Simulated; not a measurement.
# RhLa3O6, r2SCAN: a self-consistent calculation at fixed positions

Program: an electronic-structure code (development build), plane waves with its own PAW datasets. The cell is a known structure type with other elements put in, at an estimated volume. It was generated, and needn't be a real material.

## Input

Lengths are in Å, energies in eV and positions fractional. Keys for the starting density, mixing and convergence are left out.

```yaml
crystal:
  lattice:
    - [3.590567, 0.0, 0.0]
    - [-0.086388, 5.44492, 0.0]
    - [-1.536691, -0.12464, 6.678365]
  atoms:
    - { symbol: Rh, position: [0.0, 0.0, 0.0] }
    - { symbol: La, position: [0.388, 0.478, 0.2379] }
    - { symbol: La, position: [0.612, 0.522, 0.7621] }
    - { symbol: O, position: [0.162, 0.303, 0.885] }
    - { symbol: O, position: [0.838, 0.697, 0.115] }
    - { symbol: O, position: [0.484, 0.741, 0.478] }
    - { symbol: O, position: [0.516, 0.259, 0.522] }
    - { symbol: O, position: [0.13, 0.797, 0.793] }
    - { symbol: O, position: [0.87, 0.203, 0.207] }
    - { symbol: La, position: [0.0, 0.0, 0.5] }
kpoints:
  mp_grid: { grid: [5, 4, 3], shift: [0.5, 0.5, 0.0] }
magnetization:
  spin_polarized: false
scf:
  occupations: { method: methfessel_paxton, width: 0.0626 }
  lower_state_search: "off"
hamiltonian:
  pseudopotentials: { kind: paw }
  xc: r2scan
basis:
  ecutwfc: 500
```

## Result

- Free energy: -28631.0770 eV per cell, -2863.1077 eV per atom (its zero depends on the PAW datasets)
- Energy extrapolated to zero smearing: -28631.0760 eV per cell
- Valence electrons: 86
- k-points at the start of the run: 30
- Spin: not polarised

Electrons near each atom are the smooth valence density's integral over a sphere (radii in Å: Rh 1.40, La 1.40, O 0.95). The spheres may overlap, only waves up to 11 Å⁻¹ are summed, and the values aren't ionic charges.

| Atom | Electrons |
|---|---|
| Rh 1 | 16.73 |
| La 2 | 8.65 |
| La 3 | 8.65 |
| O 4 | 5.77 |
| O 5 | 5.77 |
| O 6 | 5.89 |
| O 7 | 5.89 |
| O 8 | 5.81 |
| O 9 | 5.81 |
| La 10 | 8.58 |

Long-wave Fourier components of the smooth valence density, as its integral over the cell times exp(-iG·r), in electrons:

| h k l | d, Å | Re | Im |
|---|---|---|---|
| 0 0 1 | 6.678 | 8.14 | 0.00 |
| 0 1 0 | 5.444 | 5.81 | 0.00 |
| 0 1 -1 | 4.259 | 8.01 | 0.00 |
| 0 1 1 | 4.182 | 1.18 | 0.00 |
| 1 0 0 | 3.498 | 10.9 | 0.00 |
| 1 0 -1 | 3.432 | 15.8 | 0.00 |
| 0 0 2 | 3.339 | 9.01 | 0.00 |
| 1 -1 0 | 2.970 | 22.1 | 0.00 |
| 1 1 0 | 2.917 | 20.1 | 0.00 |
| 1 -1 -1 | 2.916 | 1.98 | 0.00 |
| 1 1 -1 | 2.890 | -1.05 | 0.00 |
| 0 1 -2 | 2.870 | 17.1 | 0.00 |
| 1 0 1 | 2.847 | 25.6 | 0.00 |
| 0 1 2 | 2.823 | 19.4 | 0.00 |

This state isn't known to be the ground state.
